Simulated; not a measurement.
# HoB2Co3, r2SCAN: a self-consistent calculation at fixed positions

Program: an electronic-structure code (development build), plane waves with its own PAW datasets. The cell is a known structure type with other elements put in, then strained and with its atoms displaced. It was generated, and needn't be a real material.

## Input

Lengths are in Å, energies in eV and positions fractional. Keys for the starting density, mixing and convergence are left out.

```yaml
crystal:
  lattice:
    - [2.469653, 4.427004, -0.019782]
    - [-2.490353, 4.438955, -0.106048]
    - [0.052111, -0.043885, 2.946369]
  atoms:
    - { symbol: Ho, position: [0.986721, 0.017397, 0.987057] }
    - { symbol: B, position: [0.317485, 0.342992, 0.001054] }
    - { symbol: B, position: [0.664081, 0.654834, 0.025103] }
    - { symbol: Co, position: [0.491799, 0.515469, 0.467018] }
    - { symbol: Co, position: [0.499013, 0.988413, 0.49327] }
    - { symbol: Co, position: [0.975333, 0.548299, 0.48621] }
kpoints:
  mp_grid: { grid: [4, 4, 6], shift: [0.0, 0.5, 0.5] }
magnetization:
  spin_polarized: true
scf:
  occupations: { method: fermi_dirac, width: 0.0379 }
hamiltonian:
  pseudopotentials: { kind: paw }
  xc: r2scan
basis:
  ecutwfc: 500
```

## Result

- Free energy: -27041.6480 eV per cell, -4506.9413 eV per atom (its zero depends on the PAW datasets)
- Energy extrapolated to zero smearing: -27041.6411 eV per cell
- Valence electrons: 78
- k-points at the start of the run: 48
- Spin: collinear
- Total spin moment of the cell: about 3.8 μB

Electrons near each atom are the smooth valence density's integral over a sphere (radii in Å: Ho 1.40, B 1.15, Co 1.39). The spheres may overlap, only waves up to 11 Å⁻¹ are summed, and the values aren't ionic charges. The spin moments are the program's own, from other spheres that don't overlap.

| Atom | Electrons | Spin moment, μB |
|---|---|---|
| Ho 1 | 18.96 | 4.00 |
| B 2 | 2.98 | 0.01 |
| B 3 | 3.31 | 0.00 |
| Co 4 | 17.46 | 0.60 |
| Co 5 | 17.41 | -0.54 |
| Co 6 | 17.54 | -0.42 |

Long-wave Fourier components of the smooth valence density, as its integral over the cell times exp(-iG·r), in electrons:

| h k l | d, Å | Re | Im |
|---|---|---|---|
| 1 1 0 | 4.431 | 0.14 | -0.23 |
| 0 1 0 | 4.334 | 0.19 | 5.05 |
| 1 0 0 | 4.319 | -0.23 | 2.69 |
| 0 0 1 | 2.944 | -21.4 | -3.41 |
| 1 2 0 | 2.542 | 1.21 | -6.52 |
| 2 1 0 | 2.534 | 2.11 | 1.76 |
| 0 1 -1 | 2.488 | 20.1 | -10.4 |
| 1 1 -1 | 2.486 | 22.1 | -0.77 |
| 1 -1 0 | 2.479 | 2.88 | -0.30 |
| 1 0 1 | 2.451 | 21.7 | 2.66 |
| 1 1 1 | 2.420 | 21.4 | -0.49 |
| 1 0 -1 | 2.414 | 21.3 | -3.01 |
| 0 1 1 | 2.386 | 21.0 | -2.62 |
| 2 2 0 | 2.216 | 40.0 | -2.95 |

This state isn't known to be the ground state. An open f shell has many self-consistent states, and a run often ends in a higher one.
